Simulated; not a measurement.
# ScPt3, r2SCAN: a self-consistent calculation at fixed positions

Program: an electronic-structure code (development build), plane waves with its own PAW datasets. The cell is strained, with displaced atoms. It was generated, and needn't be a real material.

## Input

Lengths are in Å, energies in eV and positions fractional. Keys for the starting density, mixing and convergence are left out.

```yaml
crystal:
  lattice:
    - [4.043833, -0.021986, 0.018471]
    - [-0.021986, 4.089197, 0.07453]
    - [0.018471, 0.07453, 3.933362]
  atoms:
    - { symbol: Sc, position: [0.007703, 0.993147, 0.987187] }
    - { symbol: Pt, position: [0.022923, 0.518601, 0.507994] }
    - { symbol: Pt, position: [0.49802, 0.993801, 0.502149] }
    - { symbol: Pt, position: [0.490585, 0.510765, 0.015895] }
kpoints:
  mp_grid: { grid: [5, 5, 5], shift: [0.0, 0.5, 0.5] }
magnetization:
  spin_polarized: false
scf:
  occupations: { method: fermi_dirac }
  lower_state_search: "off"
hamiltonian:
  pseudopotentials: { kind: paw }
  xc: r2scan
basis:
  ecutwfc: 500
```

## Result

- Free energy: -39755.2229 eV per cell, -9938.8057 eV per atom (its zero depends on the PAW datasets)
- Energy extrapolated to zero smearing: -39755.1772 eV per cell
- Valence electrons: 65
- k-points at the start of the run: 63
- Spin: not polarised

Electrons near each atom are the smooth valence density's integral over a sphere (radii in Å: Sc 1.40, Pt 1.40). The spheres may overlap, only waves up to 11 Å⁻¹ are summed, and the values aren't ionic charges.

| Atom | Electrons |
|---|---|
| Sc 1 | 9.71 |
| Pt 2 | 17.09 |
| Pt 3 | 17.08 |
| Pt 4 | 17.08 |

Long-wave Fourier components of the smooth valence density, as its integral over the cell times exp(-iG·r), in electrons:

| h k l | d, Å | Re | Im |
|---|---|---|---|
| 0 1 0 | 4.087 | -5.62 | 3.38 |
| 1 0 0 | 4.043 | -5.82 | -3.29 |
| 0 0 1 | 3.931 | -5.69 | 0.16 |
| 1 -1 0 | 2.890 | -4.53 | 1.30 |
| 0 1 1 | 2.887 | -4.46 | 0.51 |
| 1 1 0 | 2.859 | -4.01 | 2.03 |
| 1 0 1 | 2.832 | -4.12 | 2.58 |
| 1 0 -1 | 2.805 | -4.16 | -1.18 |
| 0 1 -1 | 2.782 | -4.25 | -1.74 |
| 1 -1 -1 | 2.351 | 29.2 | 1.09 |
| 1 1 1 | 2.349 | 29.0 | -2.71 |
| 1 -1 1 | 2.307 | 28.7 | -0.77 |
| 1 1 -1 | 2.277 | 28.0 | -0.82 |
| 0 2 0 | 2.043 | 23.7 | -1.55 |

This state isn't known to be the ground state.
